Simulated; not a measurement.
# F4Cl4Sn4, PBEsol with spin-orbit coupling: a self-consistent calculation at fixed positions

Program: an electronic-structure code (development build), plane waves with its own PAW datasets. The cell is strained, with displaced atoms. It was generated, and needn't be a real material.

## Input

Lengths are in Å, energies in eV and positions fractional. Keys for the starting density, mixing and convergence are left out.

```yaml
crystal:
  lattice:
    - [6.039969, 0.171147, -0.044044]
    - [0.121949, 4.396429, -0.06558]
    - [-0.072875, -0.152285, 9.619375]
  atoms:
    - { symbol: F, position: [0.412216, 0.246735, 0.518553] }
    - { symbol: F, position: [0.117798, 0.694505, 0.008664] }
    - { symbol: F, position: [0.868566, 0.262306, 0.987767] }
    - { symbol: F, position: [0.617826, 0.734727, 0.468851] }
    - { symbol: Cl, position: [0.408679, 0.248595, 0.872603] }
    - { symbol: Cl, position: [0.09541, 0.75013, 0.384787] }
    - { symbol: Cl, position: [0.886939, 0.291178, 0.649534] }
    - { symbol: Cl, position: [0.617572, 0.691019, 0.117385] }
    - { symbol: Sn, position: [0.221806, 0.283867, 0.075291] }
    - { symbol: Sn, position: [0.257388, 0.744664, 0.581816] }
    - { symbol: Sn, position: [0.716351, 0.254534, 0.413504] }
    - { symbol: Sn, position: [0.807087, 0.71446, 0.930193] }
kpoints:
  mp_grid: { grid: [3, 4, 2], shift: [0.0, 0.5, 0.0] }
magnetization:
  noncollinear: true
  spin_orbit: true
scf:
  occupations: { method: fermi_dirac, width: 0.0719 }
hamiltonian:
  pseudopotentials: { kind: paw_fr }
  xc: pbesol
basis:
  ecutwfc: 420
```

## Result

- Free energy: -31257.7725 eV per cell, -2604.8144 eV per atom (its zero depends on the PAW datasets)
- Energy extrapolated to zero smearing: -31257.7725 eV per cell
- Valence electrons: 112
- k-points at the start of the run: 12
- Spin: spinor wavefunctions, with every site's spin moment under 0.01 μB

Electrons near each atom are the smooth valence density's integral over a sphere (radii in Å: F 0.96, Cl 1.28, Sn 1.40). The spheres may overlap, only waves up to 11 Å⁻¹ are summed, and the values aren't ionic charges.

| Atom | Electrons |
|---|---|
| F 1 | 6.69 |
| F 2 | 6.79 |
| F 3 | 6.72 |
| F 4 | 6.68 |
| Cl 5 | 6.29 |
| Cl 6 | 6.40 |
| Cl 7 | 6.20 |
| Cl 8 | 6.39 |
| Sn 9 | 12.35 |
| Sn 10 | 12.27 |
| Sn 11 | 12.13 |
| Sn 12 | 12.56 |

Long-wave Fourier components of the smooth valence density, as its integral over the cell times exp(-iG·r), in electrons:

| h k l | d, Å | Re | Im |
|---|---|---|---|
| 0 0 1 | 9.615 | 1.64 | 0.22 |
| 1 0 0 | 6.032 | 1.99 | 1.98 |
| 1 0 -1 | 5.142 | 12.7 | -1.46 |
| 1 0 1 | 5.079 | 16.7 | 2.29 |
| 0 0 2 | 4.808 | 47.6 | 1.36 |
| 0 1 0 | 4.390 | -11.2 | -0.59 |
| 0 1 -1 | 4.040 | -3.14 | -1.58 |
| 0 1 1 | 3.949 | -8.64 | -0.78 |
| 1 0 -2 | 3.785 | 23.9 | 0.42 |
| 1 0 2 | 3.735 | -23.0 | -0.70 |
| 1 1 0 | 3.647 | -0.27 | 3.67 |
| 1 -1 0 | 3.459 | -4.03 | -5.82 |
| 1 1 -1 | 3.449 | -24.1 | 0.16 |
| 1 1 1 | 3.373 | -24.1 | 0.06 |

This state isn't known to be the ground state.
